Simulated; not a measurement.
# I6Y2, r2SCAN: a self-consistent calculation at fixed positions

Program: an electronic-structure code (development build), plane waves with its own PAW datasets. The cell is strained, with displaced atoms. It was generated, and needn't be a real material.

## Input

Lengths are in Å, energies in eV and positions fractional. Keys for the starting density, mixing and convergence are left out.

```yaml
crystal:
  lattice:
    - [7.637077, 0.020184, -0.028295]
    - [-3.801058, 6.659127, 0.012939]
    - [-3.839018, 2.211684, 7.185305]
  atoms:
    - { symbol: I, position: [0.078044, 0.592758, 0.249142] }
    - { symbol: I, position: [0.429612, 0.213944, 0.218517] }
    - { symbol: I, position: [0.766687, 0.920962, 0.277734] }
    - { symbol: I, position: [0.882735, 0.398963, 0.738451] }
    - { symbol: I, position: [0.486622, 0.72221, 0.740807] }
    - { symbol: I, position: [0.238664, 0.065806, 0.745552] }
    - { symbol: "Y", position: [0.187033, 0.836906, 0.477743] }
    - { symbol: "Y", position: [0.863041, 0.215383, 0.481612] }
kpoints:
  mp_grid: { grid: [3, 3, 3], shift: [0.5, 0.5, 0.0] }
magnetization:
  spin_polarized: false
scf:
  occupations: { method: fermi_dirac }
  lower_state_search: "off"
hamiltonian:
  pseudopotentials: { kind: paw }
  xc: r2scan
basis:
  ecutwfc: 500
```

## Result

- Free energy: -52899.3367 eV per cell, -6612.4171 eV per atom (its zero depends on the PAW datasets)
- Energy extrapolated to zero smearing: -52899.3367 eV per cell
- Valence electrons: 124
- k-points at the start of the run: 14
- Spin: not polarised

Electrons near each atom are the smooth valence density's integral over a sphere (radii in Å: I 1.40, Y 1.40). The spheres may overlap, only waves up to 11 Å⁻¹ are summed, and the values aren't ionic charges.

| Atom | Electrons |
|---|---|
| I 1 | 15.20 |
| I 2 | 15.14 |
| I 3 | 15.14 |
| I 4 | 15.11 |
| I 5 | 15.23 |
| I 6 | 15.11 |
| Y 7 | 8.89 |
| Y 8 | 8.71 |

Long-wave Fourier components of the smooth valence density, as the integral over the cell of the density times exp(-iG·r), in electrons:

| h k l | d, Å | Re | Im |
|---|---|---|---|
| 0 0 1 | 7.171 | -20.2 | -1.78 |
| 0 1 0 | 6.371 | 9.52 | -0.44 |
| 1 0 0 | 6.335 | 7.50 | -6.14 |
| 1 -1 -1 | 6.332 | 13.9 | -3.42 |
| 1 0 -1 | 5.668 | -18.2 | 2.54 |
| 0 1 1 | 5.667 | -5.89 | -8.36 |
| 1 -1 0 | 5.618 | -19.2 | -3.47 |
| 0 1 -1 | 4.187 | -6.83 | 2.02 |
| 1 -1 -2 | 4.185 | 8.34 | 1.90 |
| 1 0 1 | 4.167 | -3.30 | -6.76 |
| 1 1 0 | 3.851 | -9.02 | -7.83 |
| 1 -2 -1 | 3.834 | -18.4 | 0.78 |
| 2 -1 -1 | 3.818 | -35.8 | -10.6 |
| 1 0 -2 | 3.622 | 11.8 | -2.99 |

This state isn't known to be the ground state.
